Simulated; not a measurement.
# B2Rb6P4, a composed functional: a self-consistent calculation at fixed positions

Program: an electronic-structure code (development build), plane waves with its own PAW datasets. The cell is strained, with displaced atoms. It was generated, and needn't be a real material.

## Input

Lengths are in Å, energies in eV and positions fractional. Keys for the starting density, mixing and convergence are left out.

```yaml
crystal:
  lattice:
    - [4.707783, 4.549421, 0.00021]
    - [4.710026, -4.551738, 0.004549]
    - [3.258558, 0.003344, -8.711068]
  atoms:
    - { symbol: B, position: [0.211117, 0.76806, 0.742207] }
    - { symbol: B, position: [0.782321, 0.241298, 0.249587] }
    - { symbol: Rb, position: [0.149397, 0.845518, 0.239798] }
    - { symbol: Rb, position: [0.834468, 0.184551, 0.736683] }
    - { symbol: P, position: [0.117159, 0.662125, 0.618873] }
    - { symbol: P, position: [0.322496, 0.874209, 0.868626] }
    - { symbol: P, position: [0.910871, 0.34831, 0.351751] }
    - { symbol: P, position: [0.643248, 0.117863, 0.122542] }
    - { symbol: Rb, position: [0.33023, 0.220154, 0.499711] }
    - { symbol: Rb, position: [0.742462, 0.660495, 0.027334] }
    - { symbol: Rb, position: [0.662573, 0.744181, 0.506682] }
    - { symbol: Rb, position: [0.236094, 0.346065, 0.97993] }
kpoints:
  mp_grid: { grid: [3, 3, 2], shift: [0.5, 0.5, 0.5] }
magnetization:
  spin_polarized: false
scf:
  occupations: { method: fermi_dirac, width: 0.0166 }
  lower_state_search: "off"
hamiltonian:
  pseudopotentials: { kind: paw }
  xc: { exchange: r2scan, correlation: pbe }
basis:
  ecutwfc: 500
```

## Result

- Free energy: -23022.0080 eV per cell, -1918.5007 eV per atom (its zero depends on the PAW datasets)
- Energy extrapolated to zero smearing: -23022.0080 eV per cell
- Valence electrons: 80
- k-points at the start of the run: 9
- Spin: not polarised

Electrons near each atom are the smooth valence density's integral over a sphere (radii in Å: B 1.15, Rb 1.40, P 1.39). The spheres may overlap, only waves up to 11 Å⁻¹ are summed, and the values aren't ionic charges.

| Atom | Electrons |
|---|---|
| B 1 | 3.11 |
| B 2 | 2.94 |
| Rb 3 | 7.49 |
| Rb 4 | 7.48 |
| P 5 | 4.80 |
| P 6 | 4.68 |
| P 7 | 4.83 |
| P 8 | 4.48 |
| Rb 9 | 7.49 |
| Rb 10 | 7.49 |
| Rb 11 | 7.49 |
| Rb 12 | 7.50 |

Long-wave Fourier components of the smooth valence density, as its integral over the cell times exp(-iG·r), in electrons:

| h k l | d, Å | Re | Im |
|---|---|---|---|
| 0 0 1 | 8.713 | -0.06 | -0.46 |
| 0 1 0 | 6.337 | 2.09 | -0.06 |
| 1 0 0 | 6.332 | 4.35 | -0.84 |
| 1 0 1 | 5.874 | 3.46 | -0.80 |
| 0 1 1 | 5.873 | -2.03 | -0.29 |
| 1 1 1 | 4.645 | 0.36 | 2.13 |
| 0 1 -1 | 4.605 | -1.53 | 0.59 |
| 1 0 -1 | 4.601 | -2.66 | 0.59 |
| 1 -1 0 | 4.551 | -2.70 | -1.25 |
| 1 1 0 | 4.411 | -3.14 | -2.36 |
| 0 0 2 | 4.356 | 6.63 | -3.09 |
| 1 0 2 | 4.104 | -7.67 | -0.65 |
| 0 1 2 | 4.102 | -6.69 | 0.48 |
| 1 -1 1 | 4.035 | -7.37 | -0.67 |

This state isn't known to be the ground state.
